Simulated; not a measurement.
# Tl4Zr2S6, r2SCAN: a self-consistent calculation at fixed positions

Program: an electronic-structure code (development build), plane waves with its own PAW datasets. The cell is strained, with displaced atoms. It was generated, and needn't be a real material.

## Input

Lengths are in Å, energies in eV and positions fractional. Keys for the starting density, mixing and convergence are left out.

```yaml
crystal:
  lattice:
    - [7.799883, 0.05921, 0.273061]
    - [0.028162, 3.804112, 0.045529]
    - [-0.965929, 0.113201, 9.76197]
  atoms:
    - { symbol: Tl, position: [0.047044, 0.240937, 0.653412] }
    - { symbol: Tl, position: [0.937006, 0.734064, 0.327799] }
    - { symbol: Tl, position: [0.744878, 0.245186, 0.002649] }
    - { symbol: Tl, position: [0.260357, 0.749116, 0.982162] }
    - { symbol: Zr, position: [0.42361, 0.269984, 0.329031] }
    - { symbol: Zr, position: [0.583905, 0.731936, 0.674687] }
    - { symbol: S, position: [0.122321, 0.294962, 0.200054] }
    - { symbol: S, position: [0.832596, 0.760672, 0.801088] }
    - { symbol: S, position: [0.456752, 0.218742, 0.782411] }
    - { symbol: S, position: [0.538687, 0.792251, 0.218009] }
    - { symbol: S, position: [0.674599, 0.251667, 0.537372] }
    - { symbol: S, position: [0.303023, 0.794251, 0.476481] }
kpoints:
  mp_grid: { grid: [3, 5, 2], shift: [0.5, 0.0, 0.0] }
magnetization:
  spin_polarized: false
scf:
  occupations: { method: fermi_dirac }
  lower_state_search: "off"
hamiltonian:
  pseudopotentials: { kind: paw }
  xc: r2scan
basis:
  ecutwfc: 500
```

## Result

- Free energy: -59671.4193 eV per cell, -4972.6183 eV per atom (its zero depends on the PAW datasets)
- Energy extrapolated to zero smearing: -59671.4185 eV per cell
- Valence electrons: 112
- k-points at the start of the run: 16
- Spin: not polarised

Electrons near each atom are the smooth valence density's integral over a sphere (radii in Å: Tl 1.40, Zr 1.40, S 1.32). The spheres may overlap, only waves up to 11 Å⁻¹ are summed, and the values aren't ionic charges.

| Atom | Electrons |
|---|---|
| Tl 1 | 11.18 |
| Tl 2 | 11.25 |
| Tl 3 | 11.22 |
| Tl 4 | 11.18 |
| Zr 5 | 10.05 |
| Zr 6 | 10.36 |
| S 7 | 5.37 |
| S 8 | 5.54 |
| S 9 | 5.53 |
| S 10 | 5.54 |
| S 11 | 5.55 |
| S 12 | 5.43 |

Long-wave Fourier components of the smooth valence density, as the integral over the cell of the density times exp(-iG·r), in electrons:

| h k l | d, Å | Re | Im |
|---|---|---|---|
| 0 0 1 | 9.788 | -4.02 | 0.98 |
| 1 0 0 | 7.788 | -5.73 | 2.02 |
| 1 0 -1 | 6.293 | 7.45 | 2.16 |
| 1 0 1 | 5.913 | -7.17 | -1.26 |
| 0 0 2 | 4.894 | -6.51 | 0.39 |
| 1 0 -2 | 4.268 | -3.47 | -0.34 |
| 1 0 2 | 4.029 | 2.47 | -3.61 |
| 2 0 0 | 3.894 | 3.43 | 0.43 |
| 0 1 0 | 3.803 | 0.02 | -0.03 |
| 2 0 -1 | 3.700 | -32.3 | 3.66 |
| 0 1 1 | 3.574 | 2.30 | 2.82 |
| 2 0 1 | 3.541 | -9.99 | -1.73 |
| 0 1 -1 | 3.517 | -1.74 | -0.86 |
| 1 1 0 | 3.440 | 2.00 | -0.76 |

This state isn't known to be the ground state.
